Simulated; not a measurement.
# Te4Sm3, PBE: a self-consistent calculation at fixed positions

Program: an electronic-structure code (development build), plane waves with its own PAW datasets. The cell is a crystal's, with a point defect. It was generated, and needn't be a real material.

## Input

Lengths are in Å, energies in eV and positions fractional. Keys for the starting density, mixing and convergence are left out.

```yaml
crystal:
  lattice:
    - [-0.000604, 4.135467, -0.00031]
    - [6.843345, -2.068732, 6.3e-05]
    - [2.151987, 0.000375, -9.207311]
  atoms:
    - { symbol: Te, position: [0.311989, 0.632114, 0.339746] }
    - { symbol: Te, position: [0.662107, 0.32937, 0.714662] }
    - { symbol: Te, position: [0.36574, 0.761656, 0.747943] }
    - { symbol: Te, position: [0.54578, 0.241948, 0.279148] }
    - { symbol: Sm, position: [0.393593, 0.722135, 0.027535] }
    - { symbol: Sm, position: [0.64511, 0.277192, 0.989261] }
    - { symbol: Sm, position: [0.015092, 0.054446, 0.699879] }
kpoints:
  mp_grid: { grid: [5, 3, 2], shift: [0.5, 0.5, 0.5] }
magnetization:
  spin_polarized: false
scf:
  occupations: { method: fermi_dirac }
  lower_state_search: "off"
hamiltonian:
  pseudopotentials: { kind: paw }
  xc: pbe
basis:
  ecutwfc: 420
```

## Result

- Free energy: -52640.7222 eV per cell, -7520.1032 eV per atom (its zero depends on the PAW datasets)
- Energy extrapolated to zero smearing: -52639.5430 eV per cell
- Valence electrons: 112
- k-points at the start of the run: 15
- Spin: not polarised

Electrons near each atom are the smooth valence density's integral over a sphere (radii in Å: Te 1.40, Sm 1.40). The spheres may overlap, only waves up to 11 Å⁻¹ are summed, and the values aren't ionic charges.

| Atom | Electrons |
|---|---|
| Te 1 | 14.00 |
| Te 2 | 14.43 |
| Te 3 | 14.38 |
| Te 4 | 14.06 |
| Sm 5 | 13.84 |
| Sm 6 | 13.94 |
| Sm 7 | 13.88 |

Long-wave Fourier components of the smooth valence density, as its integral over the cell times exp(-iG·r), in electrons:

| h k l | d, Å | Re | Im |
|---|---|---|---|
| 0 0 1 | 9.207 | 10.4 | 14.6 |
| 0 1 0 | 6.663 | -6.39 | -6.60 |
| 0 1 1 | 6.097 | -1.53 | 14.7 |
| 0 1 -1 | 4.895 | -2.20 | -12.2 |
| 0 0 2 | 4.604 | -27.8 | 0.86 |
| 0 1 2 | 4.269 | -10.3 | -2.92 |
| 1 -1 0 | 3.950 | -25.7 | 0.68 |
| 1 0 0 | 3.949 | -33.6 | -5.34 |
| 1 -1 -1 | 3.722 | -10.9 | -4.06 |
| 1 0 1 | 3.722 | -19.2 | 16.6 |
| 1 -1 1 | 3.545 | -9.50 | 2.27 |
| 1 0 -1 | 3.544 | -4.56 | -6.33 |
| 0 1 -2 | 3.439 | -0.15 | 15.5 |
| 0 2 1 | 3.389 | -31.5 | 8.73 |

This state isn't known to be the ground state.
